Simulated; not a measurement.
# Pd2Se5Cu, r2SCAN: a self-consistent calculation at fixed positions

Program: an electronic-structure code (development build), plane waves with its own PAW datasets. The system is an isolated atom, molecule or cluster in a periodic box.

## Input

Lengths are in Å, energies in eV and positions fractional. Keys for the starting density, mixing and convergence are left out.

```yaml
crystal:
  lattice:
    - [11.980789, 0.0, 0.0]
    - [0.0, 12.737087, 0.0]
    - [0.0, 0.0, 12.588988]
  atoms:
    - { symbol: Pd, position: [0.497609252, 0.403782159, 0.553192353], spin: 1 }
    - { symbol: Se, position: [0.466773633, 0.297647644, 0.40332145] }
    - { symbol: Cu, position: [0.489773365, 0.441959996, 0.301149236], spin: 1 }
    - { symbol: Se, position: [0.526600611, 0.509443687, 0.698850764] }
    - { symbol: Se, position: [0.316436912, 0.457405914, 0.527215557] }
    - { symbol: Se, position: [0.683563088, 0.349909981, 0.569326566] }
    - { symbol: Pd, position: [0.351665898, 0.608171406, 0.432697118], spin: 1 }
    - { symbol: Se, position: [0.391869672, 0.702352356, 0.588617678] }
kpoints:
  mp_grid: { grid: [1, 1, 1], shift: [0.0, 0.0, 0.0] }
magnetization:
  spin_polarized: true
scf:
  occupations: { method: cold, width: 0.018 }
hamiltonian:
  pseudopotentials: { kind: paw }
  xc: r2scan
basis:
  ecutwfc: 500
```

## Result

- Free energy: -47986.1535 eV per cell, -5998.2692 eV per atom (its zero depends on the PAW datasets)
- Energy extrapolated to zero smearing: -47986.1535 eV per cell
- Valence electrons: 135
- k-points at the start of the run: 1
- Spin: collinear
- Total spin moment of the cell: about 1.0 μB

Electrons near each atom are the smooth valence density's integral over a sphere (radii in Å: Pd 1.40, Se 1.40, Cu 1.40). The spheres may overlap, only waves up to 11 Å⁻¹ are summed, and the values aren't ionic charges. The spin moments are the program's own, from other spheres that don't overlap.

| Atom | Electrons | Spin moment, μB |
|---|---|---|
| Pd 1 | 17.70 | 0.16 |
| Se 2 | 14.99 | -0.17 |
| Cu 3 | 18.16 | -0.05 |
| Se 4 | 14.79 | 0.04 |
| Se 5 | 15.07 | -0.20 |
| Se 6 | 14.76 | 0.58 |
| Pd 7 | 17.26 | -0.03 |
| Se 8 | 14.76 | 0.19 |

Long-wave Fourier components of the smooth valence density, as its integral over the cell times exp(-iG·r), in electrons:

| h k l | d, Å | Re | Im |
|---|---|---|---|
| 0 1 0 | 12.737 | -94.3 | -21.5 |
| 0 0 1 | 12.589 | -98.9 | 4.48 |
| 1 0 0 | 11.981 | -102 | -25.8 |
| 0 1 1 | 8.954 | 55.8 | 12.2 |
| 0 1 -1 | 8.954 | 75.3 | 19.5 |
| 1 1 0 | 8.727 | 92.5 | 36.8 |
| 1 -1 0 | 8.727 | 49.6 | -0.11 |
| 1 0 1 | 8.679 | 60.4 | 24.1 |
| 1 0 -1 | 8.679 | 78.8 | 23.8 |
| 1 1 1 | 7.172 | -43.3 | -22.4 |
| 1 1 -1 | 7.172 | -84.2 | -39.2 |
| 1 -1 1 | 7.172 | -31.3 | -10.9 |
| 1 -1 -1 | 7.172 | -21.2 | 1.09 |
| 0 2 0 | 6.369 | 20.6 | 30.5 |

This state isn't known to be the ground state.
